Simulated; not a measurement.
# GaHSnBa, LDA: a self-consistent calculation at fixed positions

Program: an electronic-structure code (development build), plane waves with its own PAW datasets. The cell is strained, with displaced atoms. It was generated, and needn't be a real material.

## Input

Lengths are in Å, energies in eV and positions fractional. Keys for the starting density, mixing and convergence are left out.

```yaml
crystal:
  lattice:
    - [4.717993, -0.036082, 0.0042]
    - [-2.390245, 3.969202, 0.041947]
    - [0.004964, 0.060104, 5.627312]
  atoms:
    - { symbol: Ga, position: [0.66316, 0.341187, 0.575004] }
    - { symbol: H, position: [0.677475, 0.346618, 0.90734] }
    - { symbol: Sn, position: [0.327619, 0.664372, 0.453637] }
    - { symbol: Ba, position: [0.000752, 0.000322, 0.995662] }
kpoints:
  mp_grid: { grid: [5, 5, 3], shift: [0.5, 0.0, 0.0] }
magnetization:
  spin_polarized: false
scf:
  occupations: { method: fermi_dirac }
  lower_state_search: "off"
hamiltonian:
  pseudopotentials: { kind: paw }
  xc: lda
basis:
  ecutwfc: 420
```

## Result

- Free energy: -15383.7519 eV per cell, -3845.9380 eV per atom (its zero depends on the PAW datasets)
- Energy extrapolated to zero smearing: -15383.7508 eV per cell
- Valence electrons: 38
- k-points at the start of the run: 38
- Spin: not polarised

Electrons near each atom are the smooth valence density's integral over a sphere (radii in Å: Ga 1.40, H 0.66, Sn 1.40, Ba 1.40). The spheres may overlap, only waves up to 11 Å⁻¹ are summed, and the values aren't ionic charges.

| Atom | Electrons |
|---|---|
| Ga 1 | 11.98 |
| H 2 | 0.61 |
| Sn 3 | 12.29 |
| Ba 4 | 7.33 |

Long-wave Fourier components of the smooth valence density, as its integral over the cell times exp(-iG·r), in electrons:

| h k l | d, Å | Re | Im |
|---|---|---|---|
| 0 0 1 | 5.626 | -13.8 | 2.53 |
| 1 -1 0 | 4.078 | -5.05 | -1.41 |
| 1 0 0 | 4.023 | -5.37 | 0.66 |
| 0 1 0 | 3.950 | -6.15 | -0.76 |
| 1 -1 -1 | 3.317 | 5.37 | 0.48 |
| 1 0 1 | 3.292 | 5.74 | -0.35 |
| 1 -1 1 | 3.287 | 18.2 | -0.78 |
| 0 1 1 | 3.267 | 18.6 | -1.78 |
| 1 0 -1 | 3.253 | 18.2 | 1.82 |
| 0 1 -1 | 3.200 | 6.14 | 0.58 |
| 0 0 2 | 2.813 | 14.8 | -2.10 |
| 2 -1 0 | 2.359 | 16.6 | 1.05 |
| 1 -1 -2 | 2.326 | 5.19 | -0.68 |
| 1 0 2 | 2.319 | 4.88 | 1.03 |

This state isn't known to be the ground state.
